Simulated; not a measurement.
# Os2As4, a composed functional: a self-consistent calculation at fixed positions

Program: an electronic-structure code (development build), plane waves with its own PAW datasets. The cell is strained, with displaced atoms. It was generated, and needn't be a real material.

## Input

Lengths are in Å, energies in eV and positions fractional. Keys for the starting density, mixing and convergence are left out.

```yaml
crystal:
  lattice:
    - [5.533284, 0.034951, -0.008044]
    - [0.039979, 6.380023, 0.008541]
    - [-0.004478, 0.004157, 3.084667]
  atoms:
    - { symbol: Os, position: [0.028786, 0.006075, 0.039093] }
    - { symbol: Os, position: [0.478229, 0.495691, 0.470274] }
    - { symbol: As, position: [0.179937, 0.375576, 0.010232] }
    - { symbol: As, position: [0.841998, 0.600414, 0.064405] }
    - { symbol: As, position: [0.685073, 0.130291, 0.479437] }
    - { symbol: As, position: [0.356255, 0.867916, 0.49091] }
kpoints:
  mp_grid: { grid: [3, 3, 6], shift: [0.0, 0.0, 0.0] }
magnetization:
  spin_polarized: false
scf:
  occupations: { method: fermi_dirac }
  lower_state_search: "off"
hamiltonian:
  pseudopotentials: { kind: paw }
  xc: { exchange: r2scan, correlation: pbe }
basis:
  ecutwfc: 500
```

## Result

- Free energy: -42247.8768 eV per cell, -7041.3128 eV per atom (its zero depends on the PAW datasets)
- Energy extrapolated to zero smearing: -42247.8731 eV per cell
- Valence electrons: 92
- k-points at the start of the run: 28
- Spin: not polarised

Electrons near each atom are the smooth valence density's integral over a sphere (radii in Å: Os 1.40, As 1.40). The spheres may overlap, only waves up to 11 Å⁻¹ are summed, and the values aren't ionic charges.

| Atom | Electrons |
|---|---|
| Os 1 | 14.86 |
| Os 2 | 15.07 |
| As 3 | 14.57 |
| As 4 | 14.17 |
| As 5 | 14.21 |
| As 6 | 14.32 |

Long-wave Fourier components of the smooth valence density, as the integral over the cell of the density times exp(-iG·r), in electrons:

| h k l | d, Å | Re | Im |
|---|---|---|---|
| 0 1 0 | 6.380 | -2.11 | -2.35 |
| 1 0 0 | 5.533 | -0.65 | -3.43 |
| 1 1 0 | 4.206 | 7.55 | -1.59 |
| 1 -1 0 | 4.154 | 4.93 | 2.10 |
| 0 2 0 | 3.190 | 20.7 | 0.24 |
| 0 0 1 | 3.085 | -0.86 | -10.7 |
| 0 1 1 | 2.780 | -9.12 | 0.03 |
| 1 2 0 | 2.779 | 34.4 | -4.30 |
| 0 1 -1 | 2.774 | -11.4 | -3.54 |
| 2 0 0 | 2.767 | -2.92 | 3.01 |
| 1 -2 0 | 2.748 | -29.6 | 3.85 |
| 1 0 -1 | 2.698 | 31.2 | -0.83 |
| 1 0 1 | 2.691 | 36.4 | -4.62 |
| 2 1 0 | 2.550 | -19.8 | -0.65 |

This state isn't known to be the ground state.
